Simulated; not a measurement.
# CHf, r2SCAN: a self-consistent calculation at fixed positions

Program: an electronic-structure code (development build), plane waves with its own PAW datasets. The cell matches entry 9008641 of the Crystallography Open Database, at 1.188 times its volume per atom.

## Input

Lengths are in Å, energies in eV and positions fractional. Keys for the starting density, mixing and convergence are left out.

```yaml
crystal:
  lattice:
    - [0.0, 2.360512, 2.360512]
    - [2.360512, 0.0, 2.360512]
    - [2.360512, 2.360512, 0.0]
  atoms:
    - { symbol: C, position: [0.0, 0.0, 0.0] }
    - { symbol: Hf, position: [0.5, 0.5, 0.5] }
kpoints:
  mp_grid: { grid: [7, 7, 7], shift: [0.0, 0.0, 0.0] }
magnetization:
  spin_polarized: false
scf:
  occupations: { method: fermi_dirac }
  lower_state_search: "off"
hamiltonian:
  pseudopotentials: { kind: paw }
  xc: r2scan
basis:
  ecutwfc: 500
```

## Result

- Free energy: -15986.8517 eV per cell, -7993.4259 eV per atom (its zero depends on the PAW datasets)
- Energy extrapolated to zero smearing: -15986.8467 eV per cell
- Valence electrons: 30
- k-points at the start of the run: 20
- Spin: not polarised

Electrons near each atom are the smooth valence density's integral over a sphere (radii in Å: C 1.06, Hf 1.40). The spheres may overlap, only waves up to 11 Å⁻¹ are summed, and the values aren't ionic charges.

| Atom | Electrons |
|---|---|
| C 1 | 3.87 |
| Hf 2 | 24.12 |

Long-wave Fourier components of the smooth valence density, as its integral over the cell times exp(-iG·r), in electrons:

| h k l | d, Å | Re | Im |
|---|---|---|---|
| 0 0 1 | 2.726 | -14.1 | 0.00 |
| 0 1 0 | 2.726 | -14.1 | 0.00 |
| 1 0 0 | 2.726 | -14.1 | 0.00 |
| 1 1 1 | 2.726 | -14.1 | 0.00 |
| 0 1 1 | 2.361 | 16.2 | 0.00 |
| 1 0 1 | 2.361 | 16.2 | 0.00 |
| 1 1 0 | 2.361 | 16.2 | 0.00 |
| 0 1 -1 | 1.669 | 10.1 | 0.00 |
| 1 0 -1 | 1.669 | 10.1 | 0.00 |
| 1 1 2 | 1.669 | 10.1 | 0.00 |
| 1 -1 0 | 1.669 | 10.1 | 0.00 |
| 1 2 1 | 1.669 | 10.1 | 0.00 |
| 2 1 1 | 1.669 | 10.1 | 0.00 |
| 0 1 2 | 1.423 | -6.77 | 0.00 |

This state isn't known to be the ground state.
